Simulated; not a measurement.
# BiCu2S2, HSE06: a self-consistent calculation at fixed positions

Program: an electronic-structure code (development build), plane waves with its own PAW datasets. The cell is a known structure type with other elements put in, at an estimated volume. It was generated, and needn't be a real material.

## Input

Lengths are in Å, energies in eV and positions fractional. Keys for the starting density, mixing and convergence are left out.

```yaml
crystal:
  lattice:
    - [0.0, 3.868462, 0.0]
    - [3.868462, 0.0, 0.0]
    - [1.934231, 1.934231, -6.851359]
  atoms:
    - { symbol: Bi, position: [0.0, 0.0, 0.0] }
    - { symbol: Cu, position: [0.75, 0.25, 0.5] }
    - { symbol: Cu, position: [0.25, 0.75, 0.5] }
    - { symbol: S, position: [0.36, 0.36, 0.28] }
    - { symbol: S, position: [0.64, 0.64, 0.72] }
kpoints:
  mp_grid: { grid: [3, 3, 2], shift: [0, 0, 0] }
magnetization:
  spin_polarized: false
scf:
  occupations: { method: fermi_dirac, width: 0.0437 }
hamiltonian:
  pseudopotentials: { kind: paw }
  xc: hse06
basis:
  ecutwfc: 420
```

## Result

The hybrid ran on the mesh above. Its free energy and density were then corrected to a 5×5×3 mesh, by adding the change that a PBE run showed between the two meshes.

- Free energy: -27453.5102 eV per cell, -5490.7020 eV per atom (its zero depends on the PAW datasets)
- Valence electrons: 65
- k-points at the start of the run: 8
- Spin: not polarised

Electrons near each atom are the smooth valence density's integral over a sphere (radii in Å: Bi 1.40, Cu 1.40, S 1.32). The spheres may overlap, only waves up to 11 Å⁻¹ are summed, and the values aren't ionic charges.

| Atom | Electrons |
|---|---|
| Bi 1 | 12.44 |
| Cu 2 | 18.54 |
| Cu 3 | 18.54 |
| S 4 | 5.29 |
| S 5 | 5.29 |

Long-wave Fourier components of the smooth valence density, as its integral over the cell times exp(-iG·r), in electrons:

| h k l | d, Å | Re | Im |
|---|---|---|---|
| 0 0 1 | 6.851 | -24.9 | 0.00 |
| 0 1 0 | 3.723 | 4.92 | 0.00 |
| 0 1 1 | 3.723 | 4.91 | 0.00 |
| 1 0 0 | 3.723 | 4.92 | 0.00 |
| 1 0 1 | 3.723 | 4.91 | 0.00 |
| 0 0 2 | 3.426 | 33.7 | 0.00 |
| 0 1 2 | 2.952 | 12.1 | 0.00 |
| 0 1 -1 | 2.952 | 12.1 | 0.00 |
| 1 0 2 | 2.952 | 12.1 | 0.00 |
| 1 0 -1 | 2.952 | 12.1 | 0.00 |
| 1 1 1 | 2.735 | -16.7 | 0.00 |
| 1 -1 0 | 2.735 | -16.7 | 0.00 |
| 1 1 0 | 2.540 | 32.6 | 0.00 |
| 1 1 2 | 2.540 | 32.7 | 0.00 |

This state isn't known to be the ground state.
